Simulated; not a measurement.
# SiNNb2Cr2, PBE +U with spin-orbit coupling: a self-consistent calculation at fixed positions

Program: an electronic-structure code (development build), plane waves with its own PAW datasets. The cell is a crystal's, with a point defect. It was generated, and needn't be a real material.

## Input

Lengths are in Å, energies in eV and positions fractional. Keys for the starting density, mixing and convergence are left out.

```yaml
crystal:
  lattice:
    - [3.157516, 0.010083, -0.022345]
    - [0.010083, 3.129216, 0.011699]
    - [-0.05438, 0.028471, 7.723335]
  atoms:
    - { symbol: Si, position: [0.003572, 0.542251, 0.351797] }
    - { symbol: "N", position: [0.542612, 0.973859, 0.646538] }
    - { symbol: Nb, position: [0.926234, 0.451355, 0.689063], spin: 1, spin_axis: [-0.05718, -0.45144, -0.89047] }
    - { symbol: Nb, position: [0.517565, 0.99473, 0.347873], spin: 1, spin_axis: [-0.05718, -0.45144, -0.89047] }
    - { symbol: Cr, position: [0.982795, 0.523989, 0.085384], spin: 3, spin_axis: [-0.05718, -0.45144, -0.89047] }
    - { symbol: Cr, position: [0.512206, 0.04254, 0.8876], spin: 3, spin_axis: [-0.05718, -0.45144, -0.89047] }
kpoints:
  mp_grid: { grid: [6, 6, 3], shift: [0.5, 0.0, 0.5] }
magnetization:
  noncollinear: true
  spin_orbit: true
scf:
  occupations: { method: fermi_dirac }
hamiltonian:
  pseudopotentials: { kind: paw_fr }
  xc: pbe
  hubbard:
    projectors: all-electron-ortho-atomic
    sites:
      - { species: Cr, l: d, u: 6.44, j: 0.7 }
      - { species: Nb, l: d, u: 3.69, j: 0.84 }
basis:
  ecutwfc: 420
```

## Result

- Free energy: -16864.9926 eV per cell, -2810.8321 eV per atom (its zero depends on the PAW datasets)
- Energy extrapolated to zero smearing: -16864.9545 eV per cell
- Valence electrons: 63
- k-points at the start of the run: 108
- Spin: spinor wavefunctions
- Total spin moment of the cell: about (1.0, 0.1, -0.7) μB

Electrons near each atom are the smooth valence density's integral over a sphere (radii in Å: Si 1.40, N 1.02, Nb 1.40, Cr 1.40). The spheres may overlap, only waves up to 11 Å⁻¹ are summed, and the values aren't ionic charges. The spin moments are the program's own, under a smooth weight round each atom that overlaps its neighbours', so an atom can show some of a neighbour's spin and they needn't add up to the total.

| Atom | Electrons | Spin moment (x, y, z), μB |
|---|---|---|
| Si 1 | 5.35 | 0.13, 0.02, -0.08 |
| N 2 | 5.17 | -0.10, -0.01, 0.06 |
| Nb 3 | 11.92 | 0.62, 0.08, -0.41 |
| Nb 4 | 12.34 | -0.17, -0.02, 0.10 |
| Cr 5 | 13.61 | 3.01, 0.36, -1.84 |
| Cr 6 | 13.97 | -2.71, -0.34, 1.69 |

Eigenvalues of the Hubbard occupation matrices (spin and orbital together):

- Nb 3 4d: 0.23 0.24 0.25 0.33 0.36 0.38 0.39 0.42 0.76 0.80
- Nb 4 4d: 0.30 0.33 0.41 0.43 0.46 0.51 0.53 0.59 0.65 0.69
- Cr 5 3d: 0.03 0.05 0.07 0.08 0.08 0.90 0.94 0.94 0.95 0.96
- Cr 6 3d: 0.07 0.08 0.09 0.12 0.14 0.80 0.90 0.93 0.95 0.95

Long-wave Fourier components of the smooth valence density, as its integral over the cell times exp(-iG·r), in electrons:

| h k l | d, Å | Re | Im |
|---|---|---|---|
| 0 0 1 | 7.723 | 5.24 | 4.07 |
| 0 0 2 | 3.861 | -3.84 | 1.61 |
| 1 0 0 | 3.157 | -2.85 | 6.84 |
| 0 1 0 | 3.129 | 2.32 | -2.09 |
| 1 0 -1 | 2.937 | 6.70 | 2.63 |
| 1 0 1 | 2.908 | 0.92 | -3.98 |
| 0 1 1 | 2.908 | 0.23 | 2.12 |
| 0 1 -1 | 2.893 | -8.08 | -3.30 |
| 0 0 3 | 2.574 | 9.32 | -4.23 |
| 1 0 -2 | 2.461 | -0.49 | 18.6 |
| 0 1 2 | 2.440 | 0.90 | 21.2 |
| 1 0 2 | 2.427 | 3.48 | -21.6 |
| 0 1 -2 | 2.422 | -3.55 | -18.7 |
| 1 1 0 | 2.230 | -24.9 | 0.36 |

This state isn't known to be the ground state.
